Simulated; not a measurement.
# Br8Pb4, r2SCAN: a self-consistent calculation at fixed positions

Program: an electronic-structure code (development build), plane waves with its own PAW datasets. The cell is a slab in vacuum. It was generated, and needn't be a real material.

## Input

Lengths are in Å, energies in eV and positions fractional. Keys for the starting density, mixing and convergence are left out.

```yaml
crystal:
  lattice:
    - [4.79537, 0.0, 0.0]
    - [0.072721, 8.186216, 0.0]
    - [0.0, 0.0, 17.342934]
  atoms:
    - { symbol: Br, position: [0.252716, 0.859723, 0.045976] }
    - { symbol: Br, position: [0.737645, 0.144876, 0.522928] }
    - { symbol: Br, position: [0.238789, 0.358663, 0.237325] }
    - { symbol: Br, position: [0.730748, 0.647376, 0.326239] }
    - { symbol: Br, position: [0.228197, 0.462303, 0.472064] }
    - { symbol: Br, position: [0.724753, 0.521851, 0.087307] }
    - { symbol: Br, position: [0.258922, 0.981359, 0.374659] }
    - { symbol: Br, position: [0.724774, 0.031313, 0.189896] }
    - { symbol: Pb, position: [0.236189, 0.269031, 0.052878] }
    - { symbol: Pb, position: [0.724348, 0.744644, 0.507616] }
    - { symbol: Pb, position: [0.256008, 0.761448, 0.231695] }
    - { symbol: Pb, position: [0.707836, 0.257204, 0.336544] }
kpoints:
  mp_grid: { grid: [4, 3, 1], shift: [0.5, 0.0, 0.0] }
magnetization:
  spin_polarized: false
scf:
  occupations: { method: gaussian, width: 0.0437 }
  lower_state_search: "off"
hamiltonian:
  pseudopotentials: { kind: paw }
  xc: r2scan
basis:
  ecutwfc: 500
```

## Result

- Free energy: -70035.0844 eV per cell, -5836.2570 eV per atom (its zero depends on the PAW datasets)
- Energy extrapolated to zero smearing: -70035.0844 eV per cell
- Valence electrons: 112
- k-points at the start of the run: 6
- Spin: not polarised

Electrons near each atom are the smooth valence density's integral over a sphere (radii in Å: Br 1.40, Pb 1.40). The spheres may overlap, only waves up to 11 Å⁻¹ are summed, and the values aren't ionic charges.

| Atom | Electrons |
|---|---|
| Br 1 | 6.00 |
| Br 2 | 5.99 |
| Br 3 | 6.07 |
| Br 4 | 6.08 |
| Br 5 | 5.98 |
| Br 6 | 5.98 |
| Br 7 | 6.04 |
| Br 8 | 6.04 |
| Pb 9 | 11.64 |
| Pb 10 | 11.63 |
| Pb 11 | 11.71 |
| Pb 12 | 11.70 |

Long-wave Fourier components of the smooth valence density, as the integral over the cell of the density times exp(-iG·r), in electrons:

| h k l | d, Å | Re | Im |
|---|---|---|---|
| 0 0 1 | 17.343 | -12.2 | -58.8 |
| 0 0 2 | 8.671 | 10.2 | -3.32 |
| 0 1 0 | 8.186 | -1.14 | -1.03 |
| 0 1 1 | 7.403 | -2.05 | -6.52 |
| 0 1 -1 | 7.403 | 0.99 | -8.28 |
| 0 1 2 | 5.953 | 1.01 | -2.29 |
| 0 1 -2 | 5.953 | -4.83 | -2.11 |
| 0 0 3 | 5.781 | -1.23 | -3.73 |
| 1 0 0 | 4.795 | -5.77 | -0.57 |
| 0 1 3 | 4.722 | -11.8 | -13.0 |
| 0 1 -3 | 4.722 | 11.2 | -19.2 |
| 1 0 1 | 4.622 | -2.44 | -20.1 |
| 1 0 -1 | 4.622 | 8.38 | -27.4 |
| 0 0 4 | 4.336 | 20.5 | -21.1 |

This state isn't known to be the ground state.
